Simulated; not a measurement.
# Tb4Se3N2, a composed functional: a self-consistent calculation at fixed positions

Program: an electronic-structure code (development build), plane waves with its own PAW datasets. The cell is strained, with displaced atoms. It was generated, and needn't be a real material.

## Input

Lengths are in Å, energies in eV and positions fractional. Keys for the starting density, mixing and convergence are left out.

```yaml
crystal:
  lattice:
    - [-0.016769, 3.910933, 0.062329]
    - [6.484368, -1.983824, -0.025423]
    - [0.016881, 1.830765, -7.806707]
  atoms:
    - { symbol: Tb, position: [0.111677, 0.888612, 0.641705] }
    - { symbol: Tb, position: [0.904358, 0.144072, 0.352379] }
    - { symbol: Se, position: [0.981598, 0.989955, 0.992693] }
    - { symbol: "N", position: [0.291601, 0.936877, 0.361274] }
    - { symbol: "N", position: [0.724782, 0.05798, 0.618306] }
    - { symbol: Se, position: [0.334457, 0.565399, 0.794099] }
    - { symbol: Se, position: [0.58774, 0.446508, 0.232861] }
    - { symbol: Tb, position: [0.263658, 0.715655, 0.157128] }
    - { symbol: Tb, position: [0.668138, 0.259027, 0.862594] }
kpoints:
  mp_grid: { grid: [5, 3, 3], shift: [0.0, 0.5, 0.5] }
magnetization:
  spin_polarized: false
scf:
  occupations: { method: fermi_dirac }
  lower_state_search: "off"
hamiltonian:
  pseudopotentials: { kind: paw }
  xc: { exchange: rpbe, correlation: lda }
basis:
  ecutwfc: 420
```

## Result

- Free energy: -57438.2126 eV per cell, -6382.0236 eV per atom (its zero depends on the PAW datasets)
- Energy extrapolated to zero smearing: -57437.6124 eV per cell
- Valence electrons: 134
- k-points at the start of the run: 23
- Spin: not polarised

Electrons near each atom are the smooth valence density's integral over a sphere (radii in Å: Tb 1.40, Se 1.40, N 1.02). The spheres may overlap, only waves up to 11 Å⁻¹ are summed, and the values aren't ionic charges.

| Atom | Electrons |
|---|---|
| Tb 1 | 17.07 |
| Tb 2 | 17.02 |
| Se 3 | 15.31 |
| N 4 | 4.90 |
| N 5 | 4.93 |
| Se 6 | 15.19 |
| Se 7 | 15.30 |
| Tb 8 | 17.05 |
| Tb 9 | 16.92 |

Long-wave Fourier components of the smooth valence density, as its integral over the cell times exp(-iG·r), in electrons:

| h k l | d, Å | Re | Im |
|---|---|---|---|
| 0 0 1 | 7.835 | 13.6 | -1.89 |
| 0 1 0 | 6.476 | 14.7 | -0.61 |
| 0 1 1 | 4.997 | -13.1 | 5.98 |
| 0 1 -1 | 4.986 | -11.8 | -3.41 |
| 0 0 2 | 3.917 | -25.3 | 5.81 |
| 1 -1 0 | 3.674 | -3.75 | 0.61 |
| 1 0 0 | 3.657 | 7.17 | -5.45 |
| 1 -1 1 | 3.623 | 3.70 | -1.85 |
| 1 0 1 | 3.608 | -3.54 | 0.36 |
| 0 1 2 | 3.355 | 63.4 | -4.11 |
| 0 1 -2 | 3.349 | -6.53 | 0.84 |
| 0 2 0 | 3.238 | 9.65 | -3.25 |
| 1 -1 -1 | 3.093 | -2.23 | 2.16 |
| 1 0 -1 | 3.081 | -9.79 | -0.65 |

This state isn't known to be the ground state.
